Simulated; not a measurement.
# Li2Gd2Se4, r2SCAN +U: a self-consistent calculation at fixed positions

Program: an electronic-structure code (development build), plane waves with its own PAW datasets. The cell is a known structure type with other elements put in, at an estimated volume. It was generated, and needn't be a real material.

## Input

Lengths are in Å, energies in eV and positions fractional. Keys for the starting density, mixing and convergence are left out.

```yaml
crystal:
  lattice:
    - [1.99658512, 3.4581914, 0.0]
    - [-3.99317024, 4.61091888, 6.60603114]
    - [1.99658512, 1.15272748, 6.60603114]
  atoms:
    - { symbol: Li, position: [0.0, 0.0, 0.0] }
    - { symbol: Li, position: [0.5, 0.5, 0.5] }
    - { symbol: Gd, position: [0.25, 0.25, 0.25] }
    - { symbol: Gd, position: [0.75, 0.75, 0.75] }
    - { symbol: Se, position: [0.13292, 0.62236, 0.1118] }
    - { symbol: Se, position: [0.63292, 0.12236, 0.6118] }
    - { symbol: Se, position: [0.36708, 0.87764, 0.3882] }
    - { symbol: Se, position: [0.86708, 0.37764, 0.8882] }
kpoints:
  mp_grid: { grid: [5, 3, 4], shift: [0.5, 0.0, 0.0] }
magnetization:
  spin_polarized: true
scf:
  occupations: { method: gaussian, width: 0.0182 }
hamiltonian:
  pseudopotentials: { kind: paw }
  xc: r2scan
  hubbard:
    projectors: all-electron-ortho-atomic
    sites: [{ species: Gd, l: f, u_eff: 2.98 }]
basis:
  ecutwfc: 500
```

## Result

- Free energy: -41029.8916 eV per cell, -5128.7365 eV per atom (its zero depends on the PAW datasets)
- Energy extrapolated to zero smearing: -41029.8916 eV per cell
- Valence electrons: 106
- k-points at the start of the run: 31 (the crystal's symmetry wasn't imposed)
- Spin: collinear
- Total spin moment of the cell: about 0.0 μB

Electrons near each atom are the smooth valence density's integral over a sphere (radii in Å: Li 1.40, Gd 1.40, Se 1.40). The spheres may overlap, only waves up to 11 Å⁻¹ are summed, and the values aren't ionic charges. The spin moments are the program's own, from other spheres that don't overlap.

| Atom | Electrons | Spin moment, μB |
|---|---|---|
| Li 1 | 2.38 | 0.00 |
| Li 2 | 2.38 | 0.00 |
| Gd 3 | 15.76 | -7.00 |
| Gd 4 | 15.76 | 7.00 |
| Se 5 | 15.23 | -0.01 |
| Se 6 | 15.23 | 0.01 |
| Se 7 | 15.23 | -0.01 |
| Se 8 | 15.23 | 0.01 |

Long-wave Fourier components of the smooth valence density, as its integral over the cell times exp(-iG·r), in electrons:

| h k l | d, Å | Re | Im |
|---|---|---|---|
| 0 1 1 | 6.606 | -31.9 | 0.00 |
| 1 1 0 | 3.407 | -17.5 | 0.00 |
| 1 0 1 | 3.407 | -17.5 | 0.00 |
| 0 2 0 | 3.407 | -17.5 | 0.00 |
| 0 2 2 | 3.303 | -19.4 | 0.00 |
| 1 2 1 | 3.265 | -20.2 | 0.00 |
| 1 -1 0 | 3.265 | -20.2 | 0.00 |
| 0 1 -1 | 3.265 | -20.2 | 0.00 |
| 1 0 -1 | 2.836 | 65.1 | 0.00 |
| 0 3 1 | 2.836 | 65.1 | 0.00 |
| 1 1 2 | 2.836 | 65.1 | 0.00 |
| 1 3 2 | 2.606 | -8.19 | 0.00 |
| 1 -2 -1 | 2.606 | -8.19 | 0.00 |
| 0 0 2 | 2.606 | -8.19 | 0.00 |

This state isn't known to be the ground state.
